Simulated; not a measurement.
# La4Hg4, r2SCAN: a self-consistent calculation at fixed positions

Program: an electronic-structure code (development build), plane waves with its own PAW datasets. The cell is disordered. It was generated, and needn't be a real material.

## Input

Lengths are in Å, energies in eV and positions fractional. Keys for the starting density, mixing and convergence are left out.

```yaml
crystal:
  lattice:
    - [5.746796, -0.614577, 0.864765]
    - [-0.037081, 6.203718, 0.414558]
    - [-0.709778, 1.901724, 6.873139]
  atoms:
    - { symbol: La, position: [0.630574, 0.132697, 0.062331] }
    - { symbol: La, position: [0.139567, 0.310521, 0.757971] }
    - { symbol: La, position: [0.615903, 0.179324, 0.551318] }
    - { symbol: La, position: [0.841828, 0.736323, 0.483061] }
    - { symbol: Hg, position: [0.13587, 0.894754, 0.107025] }
    - { symbol: Hg, position: [0.677192, 0.627373, 0.078361] }
    - { symbol: Hg, position: [0.362906, 0.601384, 0.35504] }
    - { symbol: Hg, position: [0.084679, 0.469018, 0.115633] }
kpoints:
  mp_grid: { grid: [3, 3, 3], shift: [0.0, 0.5, 0.0] }
magnetization:
  spin_polarized: false
scf:
  occupations: { method: fermi_dirac, width: 0.1047 }
  lower_state_search: "off"
hamiltonian:
  pseudopotentials: { kind: paw }
  xc: r2scan
basis:
  ecutwfc: 500
```

## Result

- Free energy: -80368.6791 eV per cell, -10046.0849 eV per atom (its zero depends on the PAW datasets)
- Energy extrapolated to zero smearing: -80368.5397 eV per cell
- Valence electrons: 124
- k-points at the start of the run: 14
- Spin: not polarised

Electrons near each atom are the smooth valence density's integral over a sphere (radii in Å: La 1.40, Hg 1.40). The spheres may overlap, only waves up to 11 Å⁻¹ are summed, and the values aren't ionic charges.

| Atom | Electrons |
|---|---|
| La 1 | 8.29 |
| La 2 | 8.33 |
| La 3 | 8.30 |
| La 4 | 8.30 |
| Hg 5 | 18.91 |
| Hg 6 | 18.78 |
| Hg 7 | 18.96 |
| Hg 8 | 18.81 |

Long-wave Fourier components of the smooth valence density, as its integral over the cell times exp(-iG·r), in electrons:

| h k l | d, Å | Re | Im |
|---|---|---|---|
| 0 0 1 | 6.757 | 24.1 | -38.8 |
| 0 1 0 | 5.833 | -24.4 | 17.5 |
| 1 0 0 | 5.806 | 5.46 | -7.72 |
| 0 1 1 | 5.391 | 24.4 | 19.1 |
| 1 0 1 | 4.524 | 6.35 | -1.10 |
| 1 -1 0 | 4.369 | 1.05 | 4.83 |
| 1 0 -1 | 4.293 | 25.1 | -0.51 |
| 1 -1 -1 | 4.078 | -2.79 | -14.0 |
| 1 1 0 | 3.901 | 1.74 | 3.35 |
| 1 1 1 | 3.834 | -8.86 | -28.8 |
| 0 1 -1 | 3.830 | -23.4 | -9.71 |
| 0 1 2 | 3.466 | 3.57 | 4.67 |
| 0 0 2 | 3.379 | 16.1 | -29.5 |
| 1 -1 1 | 3.362 | 2.54 | -9.60 |

This state isn't known to be the ground state.
